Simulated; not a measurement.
# Ag4Cd8Ce4, PBE: a self-consistent calculation at fixed positions

Program: an electronic-structure code (development build), plane waves with its own PAW datasets. The cell is strained, with displaced atoms. It was generated, and needn't be a real material.

## Input

Lengths are in Å, energies in eV and positions fractional. Keys for the starting density, mixing and convergence are left out.

```yaml
crystal:
  lattice:
    - [-6.571637, 3.463841, 3.106744]
    - [3.440907, -3.721427, 6.781252]
    - [3.297266, 3.517085, -0.03035]
  atoms:
    - { symbol: Ag, position: [0.966397, 0.998902, 0.975145] }
    - { symbol: Ag, position: [0.999391, 0.513477, 0.460249] }
    - { symbol: Ag, position: [0.49678, 0.753935, 0.275297] }
    - { symbol: Ag, position: [0.487504, 0.243901, 0.767758] }
    - { symbol: Cd, position: [0.11451, 0.197909, 0.557248] }
    - { symbol: Cd, position: [0.149715, 0.68836, 0.090341] }
    - { symbol: Cd, position: [0.62239, 0.947936, 0.794378] }
    - { symbol: Cd, position: [0.634764, 0.434178, 0.327852] }
    - { symbol: Cd, position: [0.381286, 0.572618, 0.676692] }
    - { symbol: Cd, position: [0.342823, 0.060555, 0.18592] }
    - { symbol: Cd, position: [0.874348, 0.305993, 0.951148] }
    - { symbol: Cd, position: [0.870631, 0.822061, 0.433465] }
    - { symbol: Ce, position: [0.24087, 0.376788, 0.153775] }
    - { symbol: Ce, position: [0.252292, 0.870717, 0.596502] }
    - { symbol: Ce, position: [0.750355, 0.101103, 0.350674] }
    - { symbol: Ce, position: [0.79504, 0.637258, 0.884451] }
kpoints:
  mp_grid: { grid: [3, 3, 4], shift: [0.5, 0.5, 0.0] }
magnetization:
  spin_polarized: false
scf:
  occupations: { method: fermi_dirac }
  lower_state_search: "off"
hamiltonian:
  pseudopotentials: { kind: paw }
  xc: pbe
basis:
  ecutwfc: 420
```

## Result

- Free energy: -122696.9569 eV per cell, -7668.5598 eV per atom (its zero depends on the PAW datasets)
- Energy extrapolated to zero smearing: -122696.5716 eV per cell
- Valence electrons: 284
- k-points at the start of the run: 19
- Spin: not polarised

Electrons near each atom are the smooth valence density's integral over a sphere (radii in Å: Ag 1.40, Cd 1.40, Ce 1.40). The spheres may overlap, only waves up to 11 Å⁻¹ are summed, and the values aren't ionic charges.

| Atom | Electrons |
|---|---|
| Ag 1 | 18.28 |
| Ag 2 | 18.24 |
| Ag 3 | 18.24 |
| Ag 4 | 18.12 |
| Cd 5 | 19.04 |
| Cd 6 | 19.19 |
| Cd 7 | 19.13 |
| Cd 8 | 18.92 |
| Cd 9 | 18.98 |
| Cd 10 | 19.00 |
| Cd 11 | 19.03 |
| Cd 12 | 19.14 |
| Ce 13 | 9.59 |
| Ce 14 | 9.62 |
| Ce 15 | 9.62 |
| Ce 16 | 9.55 |

Long-wave Fourier components of the smooth valence density, as its integral over the cell times exp(-iG·r), in electrons:

| h k l | d, Å | Re | Im |
|---|---|---|---|
| 0 1 0 | 8.228 | 4.38 | 2.31 |
| 1 0 0 | 7.592 | 4.21 | -0.21 |
| 1 -1 0 | 6.359 | -2.51 | 7.22 |
| 1 1 0 | 5.031 | 0.95 | 2.32 |
| 0 0 1 | 4.646 | -6.26 | -8.40 |
| 1 0 -1 | 4.529 | 8.62 | 8.92 |
| 0 1 -1 | 4.242 | -0.04 | -14.8 |
| 0 2 0 | 4.114 | -0.69 | -2.50 |
| 1 -2 0 | 4.027 | 36.2 | 9.29 |
| 1 -1 -1 | 4.027 | -1.26 | -8.05 |
| 1 1 -1 | 3.910 | 35.5 | 3.83 |
| 0 1 1 | 3.874 | 35.6 | -0.43 |
| 2 -1 0 | 3.796 | 0.31 | 7.50 |
| 2 0 0 | 3.796 | 22.6 | 11.6 |

This state isn't known to be the ground state.
